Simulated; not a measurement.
# AuSiC4N4, PBE with spin-orbit coupling: a self-consistent calculation at fixed positions

Program: an electronic-structure code (development build), plane waves with its own PAW datasets. The cell is a known structure type with other elements put in, at an estimated volume. It was generated, and needn't be a real material.

## Input

Lengths are in Å, energies in eV and positions fractional. Keys for the starting density, mixing and convergence are left out.

```yaml
crystal:
  lattice:
    - [5.799174, 0.0, 0.0]
    - [0.0, 5.799174, 0.0]
    - [0.0, 0.0, 5.799174]
  atoms:
    - { symbol: Au, position: [0.5, 0.5, 0.5] }
    - { symbol: Si, position: [0.0, 0.0, 0.0] }
    - { symbol: C, position: [0.83125, 0.16875, 0.16875] }
    - { symbol: C, position: [0.16875, 0.16875, 0.83125] }
    - { symbol: C, position: [0.16875, 0.83125, 0.16875] }
    - { symbol: C, position: [0.83125, 0.83125, 0.83125] }
    - { symbol: "N", position: [0.7101, 0.2899, 0.2899] }
    - { symbol: "N", position: [0.2899, 0.2899, 0.7101] }
    - { symbol: "N", position: [0.2899, 0.7101, 0.2899] }
    - { symbol: "N", position: [0.7101, 0.7101, 0.7101] }
kpoints:
  mp_grid: { grid: [3, 3, 3], shift: [0.0, 0.0, 0.0] }
magnetization:
  noncollinear: true
  spin_orbit: true
scf:
  occupations: { method: gaussian, width: 0.0996 }
hamiltonian:
  pseudopotentials: { kind: paw_fr }
  xc: pbe
basis:
  ecutwfc: 420
```

## Result

- Free energy: -16353.9212 eV per cell, -1635.3921 eV per atom (its zero depends on the PAW datasets)
- Energy extrapolated to zero smearing: -16353.8901 eV per cell
- Valence electrons: 59
- k-points at the start of the run: 4
- Spin: spinor wavefunctions, with every site's spin moment under 0.01 μB

Electrons near each atom are the smooth valence density's integral over a sphere (radii in Å: Au 1.40, Si 1.40, C 1.06, N 1.02). The spheres may overlap, only waves up to 11 Å⁻¹ are summed, and the values aren't ionic charges.

| Atom | Electrons |
|---|---|
| Au 1 | 17.94 |
| Si 2 | 5.72 |
| C 3 | 4.65 |
| C 4 | 4.65 |
| C 5 | 4.65 |
| C 6 | 4.65 |
| N 7 | 5.17 |
| N 8 | 5.17 |
| N 9 | 5.17 |
| N 10 | 5.17 |

Long-wave Fourier components of the smooth valence density, as its integral over the cell times exp(-iG·r), in electrons:

| h k l | d, Å | Re | Im |
|---|---|---|---|
| 0 0 1 | 5.799 | -11.5 | 0.00 |
| 0 1 0 | 5.799 | -11.5 | 0.00 |
| 1 0 0 | 5.799 | -11.5 | 0.00 |
| 0 1 1 | 4.101 | 20.1 | 0.00 |
| 0 1 -1 | 4.101 | 20.1 | 0.00 |
| 1 0 1 | 4.101 | 20.1 | 0.00 |
| 1 0 -1 | 4.101 | 20.1 | 0.00 |
| 1 1 0 | 4.101 | 20.1 | 0.00 |
| 1 -1 0 | 4.101 | 20.1 | 0.00 |
| 1 1 1 | 3.348 | -10.3 | -19.7 |
| 1 1 -1 | 3.348 | -10.3 | 19.7 |
| 1 -1 1 | 3.348 | -10.3 | 19.7 |
| 1 -1 -1 | 3.348 | -10.3 | -19.7 |
| 0 0 2 | 2.900 | -3.47 | 0.00 |

A later search on this cell and these settings reached a state 1.9 meV per atom lower, so the state above isn't the ground state.
